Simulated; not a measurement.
# MnO3Bi, PBE +U: a self-consistent calculation at fixed positions

Program: an electronic-structure code (development build), plane waves with its own PAW datasets. The cell is a known structure type with other elements put in, at an estimated volume. It was generated, and needn't be a real material.

## Input

Lengths are in Å, energies in eV and positions fractional. Keys for the starting density, mixing and convergence are left out.

```yaml
crystal:
  lattice:
    - [3.96832594, 0.0, 0.0]
    - [0.0, 3.96832594, 0.0]
    - [0.0, 0.0, 3.96832594]
  atoms:
    - { symbol: Mn, position: [0.0, 0.0, 0.0], spin: 4.5 }
    - { symbol: O, position: [0.5, 0.0, 0.0] }
    - { symbol: O, position: [0.0, 0.5, 0.0] }
    - { symbol: O, position: [0.0, 0.0, 0.5] }
    - { symbol: Bi, position: [0.5, 0.5, 0.5] }
kpoints:
  mp_grid: { grid: [5, 5, 5], shift: [0.5, 0.5, 0.5] }
magnetization:
  spin_polarized: true
scf:
  occupations: { method: gaussian, width: 0.0111 }
hamiltonian:
  pseudopotentials: { kind: paw }
  xc: pbe
  hubbard:
    sites: [{ species: Mn, l: d, u_eff: 4.67 }]
    projectors: all-electron-ortho-atomic
basis:
  ecutwfc: 420
```

## Result

- Free energy: -17994.4139 eV per cell, -3598.8828 eV per atom (its zero depends on the PAW datasets)
- Energy extrapolated to zero smearing: -17994.4137 eV per cell
- Valence electrons: 48
- k-points at the start of the run: 10
- Spin: collinear
- Total spin moment of the cell: about 4.0 μB

Electrons near each atom are the smooth valence density's integral over a sphere (radii in Å: Mn 1.40, O 0.95, Bi 1.40). The spheres may overlap, only waves up to 11 Å⁻¹ are summed, and the values aren't ionic charges. The spin moments are the program's own, from other spheres that don't overlap.

| Atom | Electrons | Spin moment, μB |
|---|---|---|
| Mn 1 | 15.09 | 3.56 |
| O 2 | 5.63 | -0.06 |
| O 3 | 5.63 | -0.06 |
| O 4 | 5.63 | -0.06 |
| Bi 5 | 12.33 | 0.03 |

Eigenvalues of the Hubbard occupation matrices (spin up; spin down):

- Mn 1 3d: 0.79 0.79 0.99 0.99 0.99; 0.06 0.06 0.06 0.17 0.17

Long-wave Fourier components of the smooth valence density, as the integral over the cell of the density times exp(-iG·r), in electrons:

| h k l | d, Å | Re | Im |
|---|---|---|---|
| 0 0 1 | 3.968 | 7.04 | 0.00 |
| 0 1 0 | 3.968 | 7.04 | 0.00 |
| 1 0 0 | 3.968 | 7.04 | 0.00 |
| 0 1 1 | 2.806 | 12.8 | 0.00 |
| 0 1 -1 | 2.806 | 12.8 | 0.00 |
| 1 0 1 | 2.806 | 12.8 | 0.00 |
| 1 0 -1 | 2.806 | 12.8 | 0.00 |
| 1 1 0 | 2.806 | 12.8 | 0.00 |
| 1 -1 0 | 2.806 | 12.8 | 0.00 |
| 1 1 1 | 2.291 | -7.78 | 0.00 |
| 1 1 -1 | 2.291 | -7.78 | 0.00 |
| 1 -1 1 | 2.291 | -7.78 | 0.00 |
| 1 -1 -1 | 2.291 | -7.78 | 0.00 |
| 0 0 2 | 1.984 | 20.7 | 0.00 |

This state isn't known to be the ground state.
